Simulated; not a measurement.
# Cu2FeSiS4, HSE06: a self-consistent calculation at fixed positions

Program: an electronic-structure code (development build), plane waves with its own PAW datasets. The cell is a known structure type with other elements put in, at an estimated volume. It was generated, and needn't be a real material.

## Input

Lengths are in Å, energies in eV and positions fractional. Keys for the starting density, mixing and convergence are left out.

```yaml
crystal:
  lattice:
    - [0.0, 5.359467, 0.0]
    - [5.359467, 0.0, 0.0]
    - [2.679733, 2.679733, -5.289014]
  atoms:
    - { symbol: Cu, position: [0.75, 0.25, 0.5] }
    - { symbol: Cu, position: [0.25, 0.75, 0.5] }
    - { symbol: Fe, position: [0.0, 0.0, 0.0] }
    - { symbol: Si, position: [0.5, 0.5, 0.0] }
    - { symbol: S, position: [0.1345, 0.1345, 0.249] }
    - { symbol: S, position: [0.8655, 0.3835, 0.751] }
    - { symbol: S, position: [0.6165, 0.6165, 0.249] }
    - { symbol: S, position: [0.3835, 0.8655, 0.751] }
kpoints:
  mp_grid: { grid: [2, 2, 2], shift: [0, 0, 0] }
magnetization:
  spin_polarized: false
scf:
  occupations: { method: fermi_dirac }
hamiltonian:
  pseudopotentials: { kind: paw }
  xc: hse06
basis:
  ecutwfc: 420
```

## Result

The hybrid ran on the mesh above. Its free energy and density were then corrected to a 4×4×4 mesh, by adding the change that a PBE run showed between the two meshes.

- Free energy: -21975.0913 eV per cell, -2746.8864 eV per atom (its zero depends on the PAW datasets)
- Valence electrons: 82
- k-points at the start of the run: 4
- Spin: not polarised

Electrons near each atom are the smooth valence density's integral over a sphere (radii in Å: Cu 1.40, Fe 1.40, Si 1.40, S 1.32). The spheres may overlap, only waves up to 11 Å⁻¹ are summed, and the values aren't ionic charges.

| Atom | Electrons |
|---|---|
| Cu 1 | 18.75 |
| Cu 2 | 18.75 |
| Fe 3 | 15.51 |
| Si 4 | 3.54 |
| S 5 | 5.45 |
| S 6 | 5.45 |
| S 7 | 5.45 |
| S 8 | 5.45 |

Long-wave Fourier components of the smooth valence density, as the integral over the cell of the density times exp(-iG·r), in electrons:

| h k l | d, Å | Re | Im |
|---|---|---|---|
| 0 0 1 | 5.289 | -17.8 | 0.00 |
| 0 1 0 | 4.781 | 10.8 | 0.00 |
| 0 1 1 | 4.781 | 10.8 | 0.00 |
| 1 0 1 | 4.781 | 10.8 | 0.00 |
| 1 0 0 | 4.781 | 10.8 | 0.00 |
| 1 1 1 | 3.790 | -17.6 | 0.00 |
| 1 -1 0 | 3.790 | -17.6 | 0.00 |
| 1 1 0 | 3.081 | 42.1 | -10.9 |
| 1 1 2 | 3.081 | 42.1 | 10.9 |
| 1 -1 1 | 3.081 | 42.1 | -10.9 |
| 1 -1 -1 | 3.081 | 42.1 | 10.9 |
| 1 0 2 | 2.946 | 10.9 | 0.00 |
| 0 1 2 | 2.946 | 10.9 | 0.00 |
| 0 1 -1 | 2.946 | 10.9 | 0.00 |

This state isn't known to be the ground state. Spin polarisation was switched off, and a magnetic state may lie much lower.
